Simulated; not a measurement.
# CuO2Ca2Br2, r2SCAN: a self-consistent calculation at fixed positions

Program: an electronic-structure code (development build), plane waves with its own PAW datasets. The cell is strained, with displaced atoms. It was generated, and needn't be a real material.

## Input

Lengths are in Å, energies in eV and positions fractional. Keys for the starting density, mixing and convergence are left out.

```yaml
crystal:
  lattice:
    - [-0.00511, 3.800111, -0.002177]
    - [3.803446, -0.00511, 0.008205]
    - [1.880889, 1.90235, -8.432031]
  atoms:
    - { symbol: Cu, position: [0.965249, 0.997708, 0.995012] }
    - { symbol: O, position: [0.491242, 0.029627, 0.996411] }
    - { symbol: O, position: [0.995202, 0.525211, 0.986679] }
    - { symbol: Ca, position: [0.395123, 0.466037, 0.17928] }
    - { symbol: Ca, position: [0.589824, 0.589042, 0.840383] }
    - { symbol: Br, position: [0.158405, 0.200245, 0.663986] }
    - { symbol: Br, position: [0.848121, 0.814947, 0.35641] }
kpoints:
  mp_grid: { grid: [5, 5, 2], shift: [0.5, 0.0, 0.0] }
magnetization:
  spin_polarized: false
scf:
  occupations: { method: gaussian, width: 0.0243 }
  lower_state_search: "off"
hamiltonian:
  pseudopotentials: { kind: paw }
  xc: r2scan
basis:
  ecutwfc: 500
```

## Result

- Free energy: -17006.5469 eV per cell, -2429.5067 eV per atom (its zero depends on the PAW datasets)
- Energy extrapolated to zero smearing: -17006.5464 eV per cell
- Valence electrons: 65
- k-points at the start of the run: 26
- Spin: not polarised

Electrons near each atom are the smooth valence density's integral over a sphere (radii in Å: Cu 1.40, O 0.95, Ca 1.40, Br 1.40). The spheres may overlap, only waves up to 11 Å⁻¹ are summed, and the values aren't ionic charges.

| Atom | Electrons |
|---|---|
| Cu 1 | 19.63 |
| O 2 | 5.80 |
| O 3 | 5.80 |
| Ca 4 | 8.49 |
| Ca 5 | 8.71 |
| Br 6 | 6.17 |
| Br 7 | 6.16 |

Long-wave Fourier components of the smooth valence density, as its integral over the cell times exp(-iG·r), in electrons:

| h k l | d, Å | Re | Im |
|---|---|---|---|
| 0 0 1 | 8.435 | 31.4 | 1.17 |
| 0 0 2 | 4.218 | 16.2 | 3.48 |
| 0 1 0 | 3.714 | 6.53 | 2.08 |
| 1 0 1 | 3.708 | 6.29 | 3.98 |
| 0 1 1 | 3.707 | 10.2 | 2.14 |
| 1 0 0 | 3.706 | 9.12 | 2.68 |
| 0 1 -1 | 3.157 | 7.13 | 0.04 |
| 1 0 2 | 3.150 | 7.28 | 5.48 |
| 1 0 -1 | 3.147 | 9.33 | 2.27 |
| 0 1 2 | 3.144 | 10.3 | 0.90 |
| 0 0 3 | 2.812 | 16.8 | 3.71 |
| 1 -1 0 | 2.692 | 19.4 | 3.28 |
| 1 1 1 | 2.685 | 19.4 | 1.77 |
| 1 -1 1 | 2.567 | 8.73 | 2.13 |

This state isn't known to be the ground state.
